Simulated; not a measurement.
# Si6Hg3, RPBE with spin-orbit coupling: a self-consistent calculation at fixed positions

Program: an electronic-structure code (development build), plane waves with its own PAW datasets. The cell is a crystal's, with a point defect. It was generated, and needn't be a real material.

## Input

Lengths are in Å, energies in eV and positions fractional. Keys for the starting density, mixing and convergence are left out.

```yaml
crystal:
  lattice:
    - [3.929967, 0.031882, 0.007193]
    - [1.868974, -11.746658, -0.123721]
    - [-0.007014, -0.041229, -3.924963]
  atoms:
    - { symbol: Si, position: [0.031157, 0.952018, 0.765381] }
    - { symbol: Si, position: [0.981656, 0.0424, 0.239171] }
    - { symbol: Hg, position: [0.425534, 0.137758, 0.770741] }
    - { symbol: Hg, position: [0.576359, 0.85557, 0.22295] }
    - { symbol: Si, position: [0.126601, 0.755963, 0.745842] }
    - { symbol: Si, position: [0.901747, 0.23286, 0.233209] }
    - { symbol: Hg, position: [0.692341, 0.585151, 0.73415] }
    - { symbol: Si, position: [0.852632, 0.331184, 0.765123] }
    - { symbol: Si, position: [0.173581, 0.659717, 0.222171] }
kpoints:
  mp_grid: { grid: [5, 2, 5], shift: [0.0, 0.5, 0.5] }
magnetization:
  noncollinear: true
  spin_orbit: true
scf:
  occupations: { method: fermi_dirac }
hamiltonian:
  pseudopotentials: { kind: paw_fr }
  xc: rpbe
basis:
  ecutwfc: 420
```

## Result

- Free energy: -45433.0108 eV per cell, -5048.1123 eV per atom (its zero depends on the PAW datasets)
- Energy extrapolated to zero smearing: -45432.9488 eV per cell
- Valence electrons: 84
- k-points at the start of the run: 25
- Spin: spinor wavefunctions, with every site's spin moment under 0.01 μB

Electrons near each atom are the smooth valence density's integral over a sphere (radii in Å: Si 1.40, Hg 1.40). The spheres may overlap, only waves up to 11 Å⁻¹ are summed, and the values aren't ionic charges.

| Atom | Electrons |
|---|---|
| Si 1 | 3.71 |
| Si 2 | 3.75 |
| Hg 3 | 18.66 |
| Hg 4 | 18.66 |
| Si 5 | 3.67 |
| Si 6 | 3.62 |
| Hg 7 | 18.59 |
| Si 8 | 3.29 |
| Si 9 | 3.43 |

Long-wave Fourier components of the smooth valence density, as its integral over the cell times exp(-iG·r), in electrons:

| h k l | d, Å | Re | Im |
|---|---|---|---|
| 0 1 0 | 11.759 | 11.6 | 10.4 |
| 0 2 0 | 5.880 | -2.11 | -16.0 |
| 0 0 1 | 3.924 | 4.00 | 15.0 |
| 0 3 0 | 3.920 | -20.6 | 13.6 |
| 1 0 0 | 3.886 | -23.3 | 13.5 |
| 1 1 0 | 3.866 | -21.8 | -15.3 |
| 0 1 1 | 3.747 | 17.5 | -12.3 |
| 0 1 -1 | 3.699 | -9.37 | 11.6 |
| 1 -1 0 | 3.536 | 3.05 | -8.20 |
| 1 2 0 | 3.490 | -0.63 | 10.4 |
| 0 2 1 | 3.297 | 31.9 | 8.79 |
| 0 2 -1 | 3.232 | -34.7 | -5.63 |
| 1 -2 0 | 3.040 | 4.10 | 1.02 |
| 1 3 0 | 2.992 | 3.62 | -3.21 |

This state isn't known to be the ground state.
